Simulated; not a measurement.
# H5Y4B2, PBE: a self-consistent calculation at fixed positions

Program: an electronic-structure code (development build), plane waves with its own PAW datasets. The cell is a known structure type with other elements put in, at an estimated volume. It was generated, and needn't be a real material.

## Input

Lengths are in Å, energies in eV and positions fractional. Keys for the starting density, mixing and convergence are left out.

```yaml
crystal:
  lattice:
    - [0.0, 3.355807, 0.0]
    - [5.81434, -1.677903, 0.0]
    - [-0.383938, 1.677903, -6.540949]
  atoms:
    - { symbol: H, position: [0.2954, 0.195, 0.6042] }
    - { symbol: H, position: [0.7046, 0.805, 0.3958] }
    - { symbol: "Y", position: [0.68961, 0.26407, 0.88485] }
    - { symbol: "Y", position: [0.31039, 0.73593, 0.11515] }
    - { symbol: H, position: [0.0, 0.0, 0.0] }
    - { symbol: "Y", position: [0.07679, 0.8076, 0.65402] }
    - { symbol: "Y", position: [0.92321, 0.1924, 0.34598] }
    - { symbol: B, position: [0.4137, 0.4363, 0.6089] }
    - { symbol: B, position: [0.5863, 0.5637, 0.3911] }
    - { symbol: H, position: [0.6169, 0.4391, 0.2053] }
    - { symbol: H, position: [0.3831, 0.5609, 0.7947] }
kpoints:
  mp_grid: { grid: [6, 3, 3], shift: [0.5, 0.0, 0.0] }
magnetization:
  spin_polarized: false
scf:
  occupations: { method: fermi_dirac }
  lower_state_search: "off"
hamiltonian:
  pseudopotentials: { kind: paw }
  xc: pbe
basis:
  ecutwfc: 420
```

## Result

- Free energy: -15787.5402 eV per cell, -1435.2309 eV per atom (its zero depends on the PAW datasets)
- Energy extrapolated to zero smearing: -15787.4539 eV per cell
- Valence electrons: 55
- k-points at the start of the run: 27
- Spin: not polarised

Electrons near each atom are the smooth valence density's integral over a sphere (radii in Å: H 0.66, Y 1.40, B 1.15). The spheres may overlap, only waves up to 11 Å⁻¹ are summed, and the values aren't ionic charges.

| Atom | Electrons |
|---|---|
| H 1 | 0.70 |
| H 2 | 0.70 |
| Y 3 | 9.07 |
| Y 4 | 9.07 |
| H 5 | 0.65 |
| Y 6 | 9.07 |
| Y 7 | 9.07 |
| B 8 | 3.19 |
| B 9 | 3.19 |
| H 10 | 0.70 |
| H 11 | 0.70 |

Long-wave Fourier components of the smooth valence density, as its integral over the cell times exp(-iG·r), in electrons:

| h k l | d, Å | Re | Im |
|---|---|---|---|
| 0 0 1 | 6.541 | -0.71 | 0.00 |
| 0 1 0 | 5.804 | -0.10 | 0.00 |
| 0 1 -1 | 4.474 | -0.65 | 0.00 |
| 0 1 1 | 4.220 | -1.24 | 0.00 |
| 0 0 2 | 3.271 | -2.06 | 0.00 |
| 1 0 0 | 3.142 | 2.50 | 0.00 |
| 1 -1 1 | 3.142 | 2.49 | 0.00 |
| 1 0 1 | 3.118 | -6.06 | 0.00 |
| 1 -1 0 | 3.118 | -6.06 | 0.00 |
| 0 1 -2 | 2.924 | -16.8 | 0.00 |
| 0 2 0 | 2.902 | -14.9 | 0.00 |
| 0 1 2 | 2.780 | 15.3 | 0.00 |
| 0 2 -1 | 2.712 | 3.36 | 0.00 |
| 1 0 -1 | 2.613 | -4.66 | 0.00 |

This state isn't known to be the ground state.
